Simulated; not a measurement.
# Si4Nd2Co4, PBE: a self-consistent calculation at fixed positions

Program: an electronic-structure code (development build), plane waves with its own PAW datasets. The cell is strained, with displaced atoms. It was generated, and needn't be a real material.

## Input

Lengths are in Å, energies in eV and positions fractional. Keys for the starting density, mixing and convergence are left out.

```yaml
crystal:
  lattice:
    - [-2.059476, 1.991643, 4.935979]
    - [4.016076, -0.068615, -0.01369]
    - [-0.13723, 7.902777, -0.029344]
  atoms:
    - { symbol: Si, position: [0.751742, 0.382909, 0.313507] }
    - { symbol: Si, position: [0.776882, 0.425621, 0.79881] }
    - { symbol: Si, position: [0.217766, 0.636701, 0.193947] }
    - { symbol: Si, position: [0.211457, 0.619028, 0.70574] }
    - { symbol: Nd, position: [0.969844, 0.9916, 0.000919], spin: -3.0 }
    - { symbol: Nd, position: [0.969032, 0.996011, 0.502166], spin: -3.0 }
    - { symbol: Co, position: [0.504062, 0.220067, 0.647786], spin: 3.0 }
    - { symbol: Co, position: [0.542727, 0.222954, 0.099879], spin: 3.0 }
    - { symbol: Co, position: [0.464614, 0.714099, 0.889796], spin: 3.0 }
    - { symbol: Co, position: [0.4912, 0.72995, 0.358327], spin: 3.0 }
kpoints:
  mp_grid: { grid: [4, 5, 3], shift: [0.0, 0.0, 0.0] }
magnetization:
  spin_polarized: true
scf:
  occupations: { method: tetrahedron }
hamiltonian:
  pseudopotentials: { kind: paw }
  xc: pbe
basis:
  ecutwfc: 420
```

## Result

- Free energy: -37714.6822 eV per cell, -3771.4682 eV per atom (its zero depends on the PAW datasets)
- Valence electrons: 112
- k-points at the start of the run: 31
- Spin: collinear
- Total spin moment of the cell: about -5.9 μB

Electrons near each atom are the smooth valence density's integral over a sphere (radii in Å: Si 1.40, Nd 1.40, Co 1.39). The spheres may overlap, only waves up to 11 Å⁻¹ are summed, and the values aren't ionic charges. The spin moments are the program's own, from other spheres that don't overlap.

| Atom | Electrons | Spin moment, μB |
|---|---|---|
| Si 1 | 3.74 | 0.00 |
| Si 2 | 4.05 | 0.01 |
| Si 3 | 3.74 | 0.00 |
| Si 4 | 3.80 | 0.01 |
| Nd 5 | 11.68 | -2.95 |
| Nd 6 | 11.62 | -3.06 |
| Co 7 | 16.85 | 0.11 |
| Co 8 | 16.90 | 0.15 |
| Co 9 | 16.88 | 0.06 |
| Co 10 | 16.78 | 0.13 |

Long-wave Fourier components of the smooth valence density, as its integral over the cell times exp(-iG·r), in electrons:

| h k l | d, Å | Re | Im |
|---|---|---|---|
| 0 0 1 | 7.353 | 5.61 | 1.49 |
| 1 0 1 | 5.038 | -0.96 | -0.13 |
| 1 0 0 | 4.936 | -37.7 | 4.26 |
| 1 -1 0 | 3.728 | 3.23 | 3.22 |
| 0 1 0 | 3.709 | 11.3 | 1.20 |
| 0 0 2 | 3.677 | 11.0 | 0.62 |
| 1 0 2 | 3.657 | 18.8 | 2.48 |
| 1 -1 1 | 3.572 | 1.88 | 0.30 |
| 1 0 -1 | 3.543 | -7.22 | 1.27 |
| 0 1 1 | 3.469 | 3.69 | -0.90 |
| 0 1 -1 | 3.174 | -5.41 | -0.40 |
| 1 -1 -1 | 3.123 | -8.37 | -0.68 |
| 1 -1 2 | 2.865 | -31.4 | 10.2 |
| 0 1 2 | 2.768 | -31.1 | -9.22 |

This state isn't known to be the ground state. An open f shell has many self-consistent states, and a run often ends in a higher one.
